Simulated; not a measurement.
# Au2SnLi, r2SCAN0: a self-consistent calculation at fixed positions

Program: an electronic-structure code (development build), plane waves with its own PAW datasets. The cell is a known structure type with other elements put in, then strained and with its atoms displaced. It was generated, and needn't be a real material.

## Input

Lengths are in Å, energies in eV and positions fractional. Keys for the starting density, mixing and convergence are left out.

```yaml
crystal:
  lattice:
    - [0.00156, 3.323529, 3.30147]
    - [3.317126, 0.001784, 3.301247]
    - [3.332066, 3.338247, -0.013157]
  atoms:
    - { symbol: Au, position: [0.272018, 0.223253, 0.211602] }
    - { symbol: Au, position: [0.753021, 0.790734, 0.713782] }
    - { symbol: Sn, position: [0.530303, 0.474371, 0.480524] }
    - { symbol: Li, position: [0.017537, 0.99675, 0.977628] }
kpoints:
  mp_grid: { grid: [3, 3, 3], shift: [0, 0, 0] }
magnetization:
  spin_polarized: false
scf:
  occupations: { method: fermi_dirac, width: 0.0209 }
hamiltonian:
  pseudopotentials: { kind: paw }
  xc: r2scan0
basis:
  ecutwfc: 500
```

## Result

The hybrid ran on the mesh above. Its free energy and density were then corrected to a 5×5×5 mesh, by adding the change that an r2SCAN run showed between the two meshes.

- Free energy: -32565.9445 eV per cell, -8141.4861 eV per atom (its zero depends on the PAW datasets)
- Valence electrons: 55
- k-points at the start of the run: 14
- Spin: not polarised

Electrons near each atom are the smooth valence density's integral over a sphere (radii in Å: Au 1.40, Sn 1.40, Li 1.40). The spheres may overlap, only waves up to 11 Å⁻¹ are summed, and the values aren't ionic charges.

| Atom | Electrons |
|---|---|
| Au 1 | 17.89 |
| Au 2 | 17.92 |
| Sn 3 | 12.26 |
| Li 4 | 2.71 |

Long-wave Fourier components of the smooth valence density, as its integral over the cell times exp(-iG·r), in electrons:

| h k l | d, Å | Re | Im |
|---|---|---|---|
| 0 0 1 | 3.851 | -7.41 | -0.87 |
| 1 1 1 | 3.830 | -12.0 | -1.30 |
| 1 0 0 | 3.828 | -9.12 | 1.73 |
| 0 1 0 | 3.828 | -1.60 | -1.76 |
| 1 0 1 | 3.330 | -14.5 | -4.54 |
| 0 1 1 | 3.324 | -14.1 | -1.93 |
| 1 1 0 | 3.308 | -14.3 | 2.66 |
| 1 1 2 | 2.358 | 24.6 | 7.73 |
| 0 1 -1 | 2.351 | 24.9 | -4.82 |
| 1 0 -1 | 2.349 | 24.7 | -7.88 |
| 1 -1 0 | 2.347 | 24.8 | -2.96 |
| 2 1 1 | 2.342 | 25.7 | -0.11 |
| 1 2 1 | 2.340 | 24.3 | 2.81 |
| 1 0 2 | 2.012 | -3.17 | 0.23 |

This state isn't known to be the ground state.
